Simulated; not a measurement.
# Pd2Si2La, revPBE with spin-orbit coupling: a self-consistent calculation at fixed positions

Program: an electronic-structure code (development build), plane waves with its own PAW datasets. The cell is strained, with displaced atoms. It was generated, and needn't be a real material.

## Input

Lengths are in Å, energies in eV and positions fractional. Keys for the starting density, mixing and convergence are left out.

```yaml
crystal:
  lattice:
    - [0.007072, 4.474476, 0.014028]
    - [4.243189, 0.007072, -0.113656]
    - [2.256609, 2.224547, -4.991108]
  atoms:
    - { symbol: Pd, position: [0.734248, 0.260348, 0.453126], spin: 1, spin_axis: [0.3817, 0.37627, -0.84423] }
    - { symbol: Pd, position: [0.205138, 0.69686, 0.517849], spin: 1, spin_axis: [0.3817, 0.37627, -0.84423] }
    - { symbol: Si, position: [0.371316, 0.345421, 0.264882] }
    - { symbol: Si, position: [0.626995, 0.654577, 0.742641] }
    - { symbol: La, position: [0.980118, 0.984541, 0.996642] }
kpoints:
  mp_grid: { grid: [5, 5, 4], shift: [0.5, 0.5, 0.5] }
magnetization:
  noncollinear: true
  spin_orbit: true
scf:
  occupations: { method: fermi_dirac, width: 0.0117 }
hamiltonian:
  pseudopotentials: { kind: paw_fr }
  xc: revpbe
basis:
  ecutwfc: 420
```

## Result

- Free energy: -21503.0794 eV per cell, -4300.6159 eV per atom (its zero depends on the PAW datasets)
- Energy extrapolated to zero smearing: -21503.0787 eV per cell
- Valence electrons: 55
- k-points at the start of the run: 100
- Spin: spinor wavefunctions, with every site's spin moment under 0.01 μB

Electrons near each atom are the smooth valence density's integral over a sphere (radii in Å: Pd 1.40, Si 1.40, La 1.40). The spheres may overlap, only waves up to 11 Å⁻¹ are summed, and the values aren't ionic charges.

| Atom | Electrons |
|---|---|
| Pd 1 | 17.57 |
| Pd 2 | 17.50 |
| Si 3 | 3.66 |
| Si 4 | 3.48 |
| La 5 | 8.21 |

Long-wave Fourier components of the smooth valence density, as the integral over the cell of the density times exp(-iG·r), in electrons:

| h k l | d, Å | Re | Im |
|---|---|---|---|
| 0 0 1 | 4.936 | -22.7 | -2.55 |
| 1 0 0 | 4.085 | 5.75 | 1.24 |
| 1 0 1 | 4.065 | 6.33 | 1.82 |
| 0 1 1 | 3.972 | 2.70 | 0.74 |
| 0 1 0 | 3.822 | -1.82 | -0.18 |
| 1 1 1 | 3.083 | -15.4 | -8.72 |
| 1 -1 0 | 3.072 | -17.2 | -1.21 |
| 0 1 2 | 2.669 | 8.20 | 1.76 |
| 1 -1 -1 | 2.660 | 24.1 | -0.69 |
| 1 0 -1 | 2.659 | -1.88 | -0.27 |
| 1 1 2 | 2.656 | 21.2 | 10.9 |
| 1 0 2 | 2.643 | -1.92 | -1.91 |
| 1 1 0 | 2.575 | 21.0 | 6.91 |
| 1 -1 1 | 2.559 | 21.6 | 2.97 |

This state isn't known to be the ground state.
